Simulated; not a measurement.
# CH4, r2SCAN: a self-consistent calculation at fixed positions

Program: an electronic-structure code (development build), plane waves with its own PAW datasets. The system is an isolated atom, molecule or cluster in a periodic box.

## Input

Lengths are in Å, energies in eV and positions fractional. Keys for the starting density, mixing and convergence are left out.

```yaml
crystal:
  lattice:
    - [8.992108, 0.0, 0.0]
    - [0.0, 8.841447, 0.0]
    - [0.0, 0.0, 9.131084]
  atoms:
    - { symbol: C, position: [0.481859711, 0.462435797, 0.509689729] }
    - { symbol: H, position: [0.592507779, 0.435816902, 0.535556223] }
    - { symbol: H, position: [0.407492221, 0.445622214, 0.598709877] }
    - { symbol: H, position: [0.475907238, 0.585563974, 0.461141749] }
    - { symbol: H, position: [0.4422298, 0.414436026, 0.401290123] }
kpoints:
  mp_grid: { grid: [1, 1, 1], shift: [0.0, 0.0, 0.0] }
magnetization:
  spin_polarized: false
scf:
  occupations: { method: fermi_dirac, width: 0.0732 }
  lower_state_search: "off"
hamiltonian:
  pseudopotentials: { kind: paw }
  xc: r2scan
basis:
  ecutwfc: 500
```

## Result

- Free energy: -316.3100 eV per cell, -63.2620 eV per atom (its zero depends on the PAW datasets)
- Energy extrapolated to zero smearing: -316.3100 eV per cell
- Valence electrons: 8
- k-points at the start of the run: 1
- Spin: not polarised

Electrons near each atom are the smooth valence density's integral over a sphere (radii in Å: C 1.06, H 0.66). The spheres may overlap, only waves up to 11 Å⁻¹ are summed, and the values aren't ionic charges.

| Atom | Electrons |
|---|---|
| C 1 | 4.54 |
| H 2 | 0.92 |
| H 3 | 0.90 |
| H 4 | 0.78 |
| H 5 | 0.82 |

Long-wave Fourier components of the smooth valence density, as its integral over the cell times exp(-iG·r), in electrons:

| h k l | d, Å | Re | Im |
|---|---|---|---|
| 0 0 1 | 9.131 | -7.21 | 0.22 |
| 1 0 0 | 8.992 | -7.19 | -0.91 |
| 0 1 0 | 8.841 | -7.05 | -1.56 |
| 1 0 1 | 6.407 | 6.48 | 0.60 |
| 1 0 -1 | 6.407 | 6.50 | 0.87 |
| 0 1 1 | 6.352 | 6.48 | 1.11 |
| 0 1 -1 | 6.352 | 6.24 | 1.61 |
| 1 1 0 | 6.304 | 6.17 | 2.15 |
| 1 -1 0 | 6.304 | 6.50 | -0.57 |
| 1 1 1 | 5.188 | -5.73 | -1.63 |
| 1 1 -1 | 5.188 | -5.52 | -2.02 |
| 1 -1 1 | 5.188 | -5.77 | 0.69 |
| 1 -1 -1 | 5.188 | -5.94 | 0.39 |
| 0 0 2 | 4.566 | 5.27 | -0.37 |

This state isn't known to be the ground state.
